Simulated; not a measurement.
# CdNi3N, PBE: a self-consistent calculation at fixed positions

Program: an electronic-structure code (development build), plane waves with its own PAW datasets. The cell is a known structure type with other elements put in, at an estimated volume. It was generated, and needn't be a real material.

## Input

Lengths are in Å, energies in eV and positions fractional. Keys for the starting density, mixing and convergence are left out.

```yaml
crystal:
  lattice:
    - [3.870807, 0.0, 0.0]
    - [0.0, 3.870807, 0.0]
    - [0.0, 0.0, 3.870807]
  atoms:
    - { symbol: Cd, position: [0.0, 0.0, 0.0] }
    - { symbol: Ni, position: [0.0, 0.5, 0.5] }
    - { symbol: Ni, position: [0.5, 0.0, 0.5] }
    - { symbol: Ni, position: [0.5, 0.5, 0.0] }
    - { symbol: "N", position: [0.5, 0.5, 0.5] }
kpoints:
  mp_grid: { grid: [5, 5, 5], shift: [0.0, 0.0, 0.0] }
magnetization:
  spin_polarized: false
scf:
  occupations: { method: gaussian, width: 0.2912 }
  lower_state_search: "off"
hamiltonian:
  pseudopotentials: { kind: paw }
  xc: pbe
basis:
  ecutwfc: 420
```

## Result

- Free energy: -26157.9704 eV per cell, -5231.5941 eV per atom (its zero depends on the PAW datasets)
- Energy extrapolated to zero smearing: -26157.8975 eV per cell
- Valence electrons: 79
- k-points at the start of the run: 10
- Spin: not polarised

Electrons near each atom are the smooth valence density's integral over a sphere (radii in Å: Cd 1.40, Ni 1.38, N 1.02). The spheres may overlap, only waves up to 11 Å⁻¹ are summed, and the values aren't ionic charges.

| Atom | Electrons |
|---|---|
| Cd 1 | 18.98 |
| Ni 2 | 18.05 |
| Ni 3 | 18.05 |
| Ni 4 | 18.05 |
| N 5 | 5.01 |

Long-wave Fourier components of the smooth valence density, as its integral over the cell times exp(-iG·r), in electrons:

| h k l | d, Å | Re | Im |
|---|---|---|---|
| 0 0 1 | 3.871 | -3.40 | 0.00 |
| 0 1 0 | 3.871 | -3.40 | 0.00 |
| 1 0 0 | 3.871 | -3.40 | 0.00 |
| 0 1 1 | 2.737 | 2.60 | 0.00 |
| 0 1 -1 | 2.737 | 2.60 | 0.00 |
| 1 0 1 | 2.737 | 2.60 | 0.00 |
| 1 0 -1 | 2.737 | 2.60 | 0.00 |
| 1 1 0 | 2.737 | 2.60 | 0.00 |
| 1 -1 0 | 2.737 | 2.60 | 0.00 |
| 1 1 1 | 2.235 | 42.3 | 0.00 |
| 1 1 -1 | 2.235 | 42.3 | 0.00 |
| 1 -1 1 | 2.235 | 42.3 | 0.00 |
| 1 -1 -1 | 2.235 | 42.3 | 0.00 |
| 0 0 2 | 1.935 | 41.4 | 0.00 |

This state isn't known to be the ground state.
